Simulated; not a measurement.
# F12Ag2Sn2, PBE: a self-consistent calculation at fixed positions

Program: an electronic-structure code (development build), plane waves with its own PAW datasets. The cell is a slab in vacuum. It was generated, and needn't be a real material.

## Input

Lengths are in Å, energies in eV and positions fractional. Keys for the starting density, mixing and convergence are left out.

```yaml
crystal:
  lattice:
    - [5.304151, 0.0, 0.0]
    - [0.496855, 6.038595, 0.0]
    - [0.0, 0.0, 24.87804388]
  atoms:
    - { symbol: F, position: [0.74184, 0.807638, 0.38572117] }
    - { symbol: F, position: [0.187279, 0.26886, 0.53310613] }
    - { symbol: F, position: [0.470682, 0.338743, 0.37606986] }
    - { symbol: F, position: [0.948996, 0.773129, 0.5311799] }
    - { symbol: F, position: [0.126564, 0.956029, 0.44112277] }
    - { symbol: F, position: [0.595682, 0.375734, 0.5808806] }
    - { symbol: F, position: [0.546486, 0.640398, 0.47361241] }
    - { symbol: F, position: [0.059198, 0.06396, 0.62393014] }
    - { symbol: F, position: [0.659503, 0.112981, 0.47181816] }
    - { symbol: F, position: [0.14011, 0.528976, 0.62001308] }
    - { symbol: F, position: [0.014573, 0.545694, 0.43557122] }
    - { symbol: F, position: [0.478863, 0.937171, 0.58788951] }
    - { symbol: Ag, position: [0.369538, 0.307954, 0.45845331] }
    - { symbol: Ag, position: [0.802175, 0.711808, 0.60340704] }
    - { symbol: Sn, position: [0.825088, 0.807294, 0.45712725] }
    - { symbol: Sn, position: [0.29203, 0.22428, 0.60184202] }
kpoints:
  mp_grid: { grid: [4, 3, 1], shift: [0.5, 0.0, 0.0] }
magnetization:
  spin_polarized: false
scf:
  occupations: { method: fermi_dirac }
hamiltonian:
  pseudopotentials: { kind: paw }
  xc: pbe
basis:
  ecutwfc: 420
```

## Result

- Free energy: -36921.6928 eV per cell, -2307.6058 eV per atom (its zero depends on the PAW datasets)
- Energy extrapolated to zero smearing: -36921.5686 eV per cell
- Valence electrons: 150
- k-points at the start of the run: 6
- Spin: not polarised

Electrons near each atom are the smooth valence density's integral over a sphere (radii in Å: F 0.96, Ag 1.40, Sn 1.40). The spheres may overlap, only waves up to 11 Å⁻¹ are summed, and the values aren't ionic charges.

| Atom | Electrons |
|---|---|
| F 1 | 6.73 |
| F 2 | 6.82 |
| F 3 | 6.46 |
| F 4 | 6.78 |
| F 5 | 6.71 |
| F 6 | 6.68 |
| F 7 | 6.75 |
| F 8 | 6.84 |
| F 9 | 6.77 |
| F 10 | 6.73 |
| F 11 | 6.72 |
| F 12 | 6.73 |
| Ag 13 | 17.98 |
| Ag 14 | 18.06 |
| Sn 15 | 13.44 |
| Sn 16 | 13.57 |

Long-wave Fourier components of the smooth valence density, as its integral over the cell times exp(-iG·r), in electrons:

| h k l | d, Å | Re | Im |
|---|---|---|---|
| 0 0 1 | 24.878 | -130 | 13.2 |
| 0 0 2 | 12.439 | 80.1 | -17.5 |
| 0 0 3 | 8.293 | -21.0 | 8.54 |
| 0 0 4 | 6.220 | -23.9 | 11.2 |
| 0 1 0 | 6.039 | -3.17 | 1.98 |
| 0 1 1 | 5.868 | 1.84 | -0.65 |
| 0 1 -1 | 5.868 | 3.13 | -2.21 |
| 0 1 2 | 5.432 | -0.14 | -1.09 |
| 0 1 -2 | 5.432 | -1.39 | 0.82 |
| 1 0 0 | 5.286 | -1.85 | 1.74 |
| 1 0 1 | 5.171 | 6.34 | 6.44 |
| 1 0 -1 | 5.171 | -1.57 | -9.45 |
| 0 0 5 | 4.976 | 41.3 | -33.8 |
| 0 1 3 | 4.881 | -0.86 | 2.75 |

This state isn't known to be the ground state.
